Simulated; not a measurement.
# KTmS2, PBE: a self-consistent calculation at fixed positions

Program: an electronic-structure code (development build), plane waves with its own PAW datasets. The cell is strained, with displaced atoms. It was generated, and needn't be a real material.

## Input

Lengths are in Å, energies in eV and positions fractional. Keys for the starting density, mixing and convergence are left out.

```yaml
crystal:
  lattice:
    - [2.055962, 3.430959, -0.018309]
    - [-1.954957, 3.372644, 0.063122]
    - [-0.182771, -2.220494, 7.308288]
  atoms:
    - { symbol: K, position: [0.998401, 0.988439, 0.999715] }
    - { symbol: Tm, position: [0.51189, 0.501896, 0.508307] }
    - { symbol: S, position: [0.21647, 0.258965, 0.707222] }
    - { symbol: S, position: [0.780652, 0.759076, 0.290923] }
kpoints:
  mp_grid: { grid: [5, 5, 3], shift: [0.5, 0.0, 0.5] }
magnetization:
  spin_polarized: false
scf:
  occupations: { method: fermi_dirac }
  lower_state_search: "off"
hamiltonian:
  pseudopotentials: { kind: paw }
  xc: pbe
basis:
  ecutwfc: 420
```

## Result

- Free energy: -16259.7891 eV per cell, -4064.9473 eV per atom (its zero depends on the PAW datasets)
- Energy extrapolated to zero smearing: -16259.5775 eV per cell
- Valence electrons: 44
- k-points at the start of the run: 38
- Spin: not polarised

Electrons near each atom are the smooth valence density's integral over a sphere (radii in Å: K 1.40, Tm 1.40, S 1.32). The spheres may overlap, only waves up to 11 Å⁻¹ are summed, and the values aren't ionic charges.

| Atom | Electrons |
|---|---|
| K 1 | 7.88 |
| Tm 2 | 20.80 |
| S 3 | 5.38 |
| S 4 | 5.32 |

Long-wave Fourier components of the smooth valence density, as its integral over the cell times exp(-iG·r), in electrons:

| h k l | d, Å | Re | Im |
|---|---|---|---|
| 0 0 1 | 7.318 | -16.0 | 1.09 |
| 0 0 2 | 3.659 | 16.9 | -1.87 |
| 1 0 0 | 3.439 | -9.79 | 1.32 |
| 0 1 0 | 3.389 | -11.1 | 0.59 |
| 1 0 -1 | 3.361 | 15.8 | -0.35 |
| 1 1 -1 | 3.353 | -10.7 | 1.01 |
| 1 1 0 | 3.261 | 15.8 | -0.69 |
| 0 1 -1 | 3.217 | 15.9 | 1.41 |
| 0 1 1 | 2.951 | 25.6 | -0.88 |
| 1 0 1 | 2.913 | 24.8 | -1.82 |
| 1 1 -2 | 2.873 | 24.8 | 0.37 |
| 1 0 -2 | 2.775 | -8.82 | -0.41 |
| 1 1 1 | 2.707 | -8.11 | 2.35 |
| 0 1 -2 | 2.639 | -7.95 | -1.18 |

This state isn't known to be the ground state.
